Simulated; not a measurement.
# W, PBE with spin-orbit coupling: a self-consistent calculation at fixed positions

Program: an electronic-structure code (development build), plane waves with its own PAW datasets. The cell matches entry 9006492 of the Crystallography Open Database, at 1.042 times its volume per atom.

## Input

Lengths are in Å, energies in eV and positions fractional. Keys for the starting density, mixing and convergence are left out.

```yaml
crystal:
  lattice:
    - [-1.61306043, 1.61306043, 1.61306043]
    - [1.61306043, -1.61306043, 1.61306043]
    - [1.61306043, 1.61306043, -1.61306043]
  atoms:
    - { symbol: W, position: [0.0, 0.0, 0.0], spin: 1, spin_axis: [0.57735, 0.57735, -0.57735] }
kpoints:
  mp_grid: { grid: [8, 8, 8], shift: [0.5, 0.5, 0.5] }
magnetization:
  noncollinear: true
  spin_orbit: true
scf:
  occupations: { method: fermi_dirac, width: 0.0155 }
hamiltonian:
  pseudopotentials: { kind: paw_fr }
  xc: pbe
basis:
  ecutwfc: 420
```

## Result

- Free energy: -10409.4547 eV per cell, -10409.4547 eV per atom (its zero depends on the PAW datasets)
- Energy extrapolated to zero smearing: -10409.4542 eV per cell
- Valence electrons: 14
- k-points at the start of the run: 60
- Spin: spinor wavefunctions, with every site's spin moment under 0.01 μB

Electrons near each atom are the smooth valence density's integral over a sphere (radii in Å: W 1.40). The spheres may overlap, only waves up to 11 Å⁻¹ are summed, and the values aren't ionic charges.

| Atom | Electrons |
|---|---|
| W 1 | 12.51 |

Long-wave Fourier components of the smooth valence density, as its integral over the cell times exp(-iG·r), in electrons:

| h k l | d, Å | Re | Im |
|---|---|---|---|
| 0 0 1 | 2.281 | 4.92 | 0.00 |
| 0 1 0 | 2.281 | 4.92 | 0.00 |
| 0 1 -1 | 2.281 | 4.92 | 0.00 |
| 1 0 0 | 2.281 | 4.92 | 0.00 |
| 1 0 -1 | 2.281 | 4.92 | 0.00 |
| 1 -1 0 | 2.281 | 4.92 | 0.00 |
| 1 1 -1 | 1.613 | 2.27 | 0.00 |
| 1 -1 1 | 1.613 | 2.27 | 0.00 |
| 1 -1 -1 | 1.613 | 2.27 | 0.00 |
| 0 1 1 | 1.317 | 1.11 | 0.00 |
| 0 1 -2 | 1.317 | 1.11 | 0.00 |
| 0 2 -1 | 1.317 | 1.11 | 0.00 |
| 1 0 1 | 1.317 | 1.11 | 0.00 |
| 1 0 -2 | 1.317 | 1.11 | 0.00 |

This state isn't known to be the ground state.
